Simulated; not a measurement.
# Cr6Al2B8, a composed functional: a self-consistent calculation at fixed positions

Program: an electronic-structure code (development build), plane waves with its own PAW datasets. The cell is a stack of two films. It was generated, and needn't be a real material.

## Input

Lengths are in Å, energies in eV and positions fractional. Keys for the starting density, mixing and convergence are left out.

```yaml
crystal:
  lattice:
    - [3.061785, -6.0e-06, 0.009863]
    - [-1.6e-05, 8.24033, 0.03016]
    - [0.021215, 0.02389, 6.420365]
  atoms:
    - { symbol: Cr, position: [0.753003, 0.686409, 0.130467] }
    - { symbol: Cr, position: [0.817157, 0.047411, 0.123451] }
    - { symbol: Al, position: [0.277356, 0.871786, 0.369864] }
    - { symbol: B, position: [0.268811, 0.577775, 0.354764] }
    - { symbol: B, position: [0.256848, 0.160725, 0.347016] }
    - { symbol: B, position: [0.272635, 0.478062, 0.112339] }
    - { symbol: B, position: [0.268571, 0.259098, 0.11766] }
    - { symbol: Cr, position: [0.757596, 0.3694, 0.354445] }
    - { symbol: Cr, position: [0.448788, 0.537243, 0.610627] }
    - { symbol: Cr, position: [0.98459, 0.238939, 0.614391] }
    - { symbol: Cr, position: [0.94512, 0.843259, 0.631583] }
    - { symbol: Al, position: [0.444214, 0.039672, 0.825841] }
    - { symbol: B, position: [0.939133, 0.42312, 0.845688] }
    - { symbol: B, position: [0.937282, 0.642517, 0.846577] }
    - { symbol: B, position: [0.443868, 0.311246, 0.834395] }
    - { symbol: B, position: [0.475328, 0.754974, 0.859665] }
kpoints:
  mp_grid: { grid: [6, 3, 3], shift: [0.5, 0.0, 0.5] }
magnetization:
  spin_polarized: false
scf:
  occupations: { method: fermi_dirac, width: 0.0632 }
  lower_state_search: "off"
hamiltonian:
  pseudopotentials: { kind: paw }
  xc: { exchange: { b88: 0.12, rpbe: 0.88 }, correlation: lyp }
basis:
  ecutwfc: 420
```

## Result

- Free energy: -22626.3664 eV per cell, -1414.1479 eV per atom (its zero depends on the PAW datasets)
- Energy extrapolated to zero smearing: -22626.2837 eV per cell
- Valence electrons: 114
- k-points at the start of the run: 27
- Spin: not polarised

Electrons near each atom are the smooth valence density's integral over a sphere (radii in Å: Cr 1.40, Al 1.40, B 1.15). The spheres may overlap, only waves up to 11 Å⁻¹ are summed, and the values aren't ionic charges.

| Atom | Electrons |
|---|---|
| Cr 1 | 13.97 |
| Cr 2 | 13.66 |
| Al 3 | 2.94 |
| B 4 | 3.40 |
| B 5 | 3.14 |
| B 6 | 3.04 |
| B 7 | 3.19 |
| Cr 8 | 14.11 |
| Cr 9 | 14.08 |
| Cr 10 | 14.20 |
| Cr 11 | 13.93 |
| Al 12 | 2.65 |
| B 13 | 3.22 |
| B 14 | 3.46 |
| B 15 | 3.25 |
| B 16 | 3.19 |

Long-wave Fourier components of the smooth valence density, as its integral over the cell times exp(-iG·r), in electrons:

| h k l | d, Å | Re | Im |
|---|---|---|---|
| 0 1 0 | 8.240 | -10.8 | -2.32 |
| 0 0 1 | 6.420 | -11.9 | -1.16 |
| 0 1 1 | 5.083 | 5.84 | 7.83 |
| 0 1 -1 | 5.046 | 14.5 | 9.70 |
| 0 2 0 | 4.120 | -6.30 | -0.25 |
| 0 2 1 | 3.479 | -2.51 | -20.6 |
| 0 2 -1 | 3.456 | 10.0 | -10.1 |
| 0 0 2 | 3.210 | -3.81 | -32.4 |
| 1 0 0 | 3.062 | 12.6 | 22.7 |
| 0 1 2 | 2.999 | 11.7 | -9.05 |
| 0 1 -2 | 2.984 | -10.5 | 9.11 |
| 1 -1 0 | 2.870 | 17.9 | 8.26 |
| 1 1 0 | 2.870 | 13.1 | -1.31 |
| 1 0 1 | 2.771 | 10.4 | 9.85 |

This state isn't known to be the ground state.
